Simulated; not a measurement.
# Yb2Ni4Ge4, PBE: a self-consistent calculation at fixed positions

Program: an electronic-structure code (development build), plane waves with its own PAW datasets. The cell is strained, with displaced atoms. It was generated, and needn't be a real material.

## Input

Lengths are in Å, energies in eV and positions fractional. Keys for the starting density, mixing and convergence are left out.

```yaml
crystal:
  lattice:
    - [-2.163474, 2.024239, 5.031436]
    - [4.266516, -0.040274, -0.008286]
    - [2.082926, 6.025843, -5.045278]
  atoms:
    - { symbol: Yb, position: [0.992801, 0.017896, 0.990642] }
    - { symbol: Yb, position: [0.49804, 0.995128, 0.500857] }
    - { symbol: Ni, position: [0.100116, 0.237255, 0.643061] }
    - { symbol: Ni, position: [0.608744, 0.234136, 0.156653] }
    - { symbol: Ni, position: [0.386113, 0.749413, 0.876759] }
    - { symbol: Ni, position: [0.889666, 0.761048, 0.384963] }
    - { symbol: Ge, position: [0.071509, 0.359651, 0.304969] }
    - { symbol: Ge, position: [0.57529, 0.318352, 0.811076] }
    - { symbol: Ge, position: [0.434444, 0.648979, 0.17541] }
    - { symbol: Ge, position: [0.967905, 0.61099, 0.702484] }
kpoints:
  mp_grid: { grid: [4, 5, 3], shift: [0.0, 0.0, 0.5] }
magnetization:
  spin_polarized: false
scf:
  occupations: { method: fermi_dirac }
  lower_state_search: "off"
hamiltonian:
  pseudopotentials: { kind: paw }
  xc: pbe
basis:
  ecutwfc: 420
```

## Result

- Free energy: -68133.6572 eV per cell, -6813.3657 eV per atom (its zero depends on the PAW datasets)
- Energy extrapolated to zero smearing: -68133.4612 eV per cell
- Valence electrons: 176
- k-points at the start of the run: 31
- Spin: not polarised

Electrons near each atom are the smooth valence density's integral over a sphere (radii in Å: Yb 1.40, Ni 1.38, Ge 1.40). The spheres may overlap, only waves up to 11 Å⁻¹ are summed, and the values aren't ionic charges.

| Atom | Electrons |
|---|---|
| Yb 1 | 22.02 |
| Yb 2 | 21.97 |
| Ni 3 | 17.68 |
| Ni 4 | 17.66 |
| Ni 5 | 17.87 |
| Ni 6 | 17.63 |
| Ge 7 | 13.11 |
| Ge 8 | 13.12 |
| Ge 9 | 13.29 |
| Ge 10 | 13.37 |

Long-wave Fourier components of the smooth valence density, as the integral over the cell of the density times exp(-iG·r), in electrons:

| h k l | d, Å | Re | Im |
|---|---|---|---|
| 0 0 1 | 7.482 | 0.70 | 1.87 |
| 1 0 0 | 5.144 | 1.66 | -1.06 |
| 1 0 -1 | 5.031 | -22.0 | -7.65 |
| 1 -1 -1 | 3.933 | 9.36 | 8.54 |
| 0 1 0 | 3.922 | 14.5 | -4.06 |
| 0 0 2 | 3.741 | -1.82 | 3.03 |
| 1 -1 0 | 3.735 | -7.89 | 6.29 |
| 1 0 1 | 3.732 | 4.51 | 3.92 |
| 0 1 1 | 3.673 | 0.51 | -0.81 |
| 1 0 -2 | 3.605 | 1.66 | -2.17 |
| 0 1 -1 | 3.304 | -1.78 | -1.19 |
| 1 -1 -2 | 3.273 | 3.96 | 1.08 |
| 1 -1 1 | 2.956 | 14.8 | 2.41 |
| 0 1 2 | 2.899 | 16.5 | 13.5 |

This state isn't known to be the ground state. Spin polarisation was switched off, and a magnetic state may lie much lower.
